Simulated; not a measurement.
# I2Ti2F8, a composed functional: a self-consistent calculation at fixed positions

Program: an electronic-structure code (development build), plane waves with its own PAW datasets. The cell is a known structure type with other elements put in, at an estimated volume. It was generated, and needn't be a real material.

## Input

Lengths are in Å, energies in eV and positions fractional. Keys for the starting density, mixing and convergence are left out.

```yaml
crystal:
  lattice:
    - [0.0, 5.36145335, 0.0]
    - [5.36145335, 0.0, 0.0]
    - [2.68072618, 2.68072618, -6.00086989]
  atoms:
    - { symbol: I, position: [0.0, 0.0, 0.0] }
    - { symbol: I, position: [0.75, 0.25, 0.5] }
    - { symbol: Ti, position: [0.5, 0.5, 0.0] }
    - { symbol: Ti, position: [0.25, 0.75, 0.5] }
    - { symbol: F, position: [0.2307, 0.8465, 0.8388] }
    - { symbol: F, position: [0.5965, 0.1805, 0.3388] }
    - { symbol: F, position: [0.9305, 0.3147, 0.8388] }
    - { symbol: F, position: [0.0647, 0.4807, 0.3388] }
    - { symbol: F, position: [0.5193, 0.4035, 0.6612] }
    - { symbol: F, position: [0.1535, 0.0695, 0.1612] }
    - { symbol: F, position: [0.8195, 0.9353, 0.6612] }
    - { symbol: F, position: [0.6853, 0.7693, 0.1612] }
kpoints:
  mp_grid: { grid: [4, 4, 3], shift: [0.0, 0.0, 0.0] }
magnetization:
  spin_polarized: false
scf:
  occupations: { method: fermi_dirac }
  lower_state_search: "off"
hamiltonian:
  pseudopotentials: { kind: paw }
  xc: { exchange: b88, correlation: lyp }
basis:
  ecutwfc: 420
```

## Result

- Free energy: -26530.2919 eV per cell, -2210.8577 eV per atom (its zero depends on the PAW datasets)
- Energy extrapolated to zero smearing: -26529.9853 eV per cell
- Valence electrons: 114
- k-points at the start of the run: 26
- Spin: not polarised

Electrons near each atom are the smooth valence density's integral over a sphere (radii in Å: I 1.40, Ti 1.40, F 0.96). The spheres may overlap, only waves up to 11 Å⁻¹ are summed, and the values aren't ionic charges.

| Atom | Electrons |
|---|---|
| I 1 | 17.04 |
| I 2 | 17.04 |
| Ti 3 | 10.51 |
| Ti 4 | 10.51 |
| F 5 | 6.86 |
| F 6 | 6.86 |
| F 7 | 6.86 |
| F 8 | 6.86 |
| F 9 | 6.86 |
| F 10 | 6.86 |
| F 11 | 6.86 |
| F 12 | 6.86 |

Long-wave Fourier components of the smooth valence density, as its integral over the cell times exp(-iG·r), in electrons:

| h k l | d, Å | Re | Im |
|---|---|---|---|
| 0 1 0 | 4.895 | 8.43 | -8.43 |
| 0 1 1 | 4.895 | 8.43 | 8.43 |
| 1 0 0 | 4.895 | 8.43 | 8.43 |
| 1 0 1 | 4.895 | 8.43 | -8.43 |
| 0 1 2 | 3.206 | 8.62 | -8.62 |
| 0 1 -1 | 3.206 | 8.62 | 8.62 |
| 1 0 2 | 3.206 | 8.62 | 8.62 |
| 1 0 -1 | 3.206 | 8.62 | -8.62 |
| 1 1 2 | 3.205 | 37.8 | 0.00 |
| 1 -1 1 | 3.205 | 37.8 | 0.00 |
| 1 -1 -1 | 3.205 | 37.8 | 0.00 |
| 1 1 0 | 3.205 | 37.8 | 0.00 |
| 0 0 2 | 3.000 | 15.4 | 0.00 |
| 0 2 1 | 2.681 | 5.35 | 0.00 |

This state isn't known to be the ground state.
